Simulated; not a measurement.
# SnPb, HSE06: a self-consistent calculation at fixed positions

Program: an electronic-structure code (development build), plane waves with its own PAW datasets. The cell is a known structure type with other elements put in, then strained and with its atoms displaced. It was generated, and needn't be a real material.

## Input

Lengths are in Å, energies in eV and positions fractional. Keys for the starting density, mixing and convergence are left out.

```yaml
crystal:
  lattice:
    - [0.071877, 3.190583, 2.997211]
    - [3.115393, 0.042642, 3.026445]
    - [3.136488, 3.240913, 0.021547]
  atoms:
    - { symbol: Sn, position: [0.003892, 0.007925, 0.987309] }
    - { symbol: Pb, position: [0.503156, 0.478277, 0.519347] }
kpoints:
  mp_grid: { grid: [3, 3, 3], shift: [0, 0, 0] }
magnetization:
  spin_polarized: false
scf:
  occupations: { method: cold, width: 0.1798 }
hamiltonian:
  pseudopotentials: { kind: paw }
  xc: hse06
basis:
  ecutwfc: 420
```

## Result

The hybrid ran on the mesh above. Its free energy and density were then corrected to a 5×5×5 mesh, by adding the change that a PBE run showed between the two meshes.

- Free energy: -17937.9245 eV per cell, -8968.9623 eV per atom (its zero depends on the PAW datasets)
- Valence electrons: 28
- k-points at the start of the run: 14
- Spin: not polarised

Electrons near each atom are the smooth valence density's integral over a sphere (radii in Å: Sn 1.40, Pb 1.40). The spheres may overlap, only waves up to 11 Å⁻¹ are summed, and the values aren't ionic charges.

| Atom | Electrons |
|---|---|
| Sn 1 | 12.18 |
| Pb 2 | 12.05 |

Long-wave Fourier components of the smooth valence density, as its integral over the cell times exp(-iG·r), in electrons:

| h k l | d, Å | Re | Im |
|---|---|---|---|
| 1 1 1 | 3.622 | 0.51 | 0.10 |
| 0 0 1 | 3.587 | 0.55 | 1.81 |
| 0 1 0 | 3.559 | 0.59 | -1.65 |
| 1 0 0 | 3.513 | 0.53 | -0.05 |
| 1 0 1 | 3.193 | 16.4 | -0.65 |
| 0 1 1 | 3.089 | 16.0 | 0.36 |
| 1 1 0 | 3.001 | 15.5 | 0.26 |
| 1 1 2 | 2.254 | 11.2 | -0.14 |
| 0 1 -1 | 2.190 | 10.6 | 0.51 |
| 1 -1 0 | 2.188 | 10.8 | -0.63 |
| 2 1 1 | 2.184 | 10.8 | -0.23 |
| 1 2 1 | 2.171 | 10.6 | 0.38 |
| 1 0 -1 | 2.135 | 10.4 | -0.11 |
| 2 1 2 | 1.926 | 1.01 | 0.86 |

This state isn't known to be the ground state.
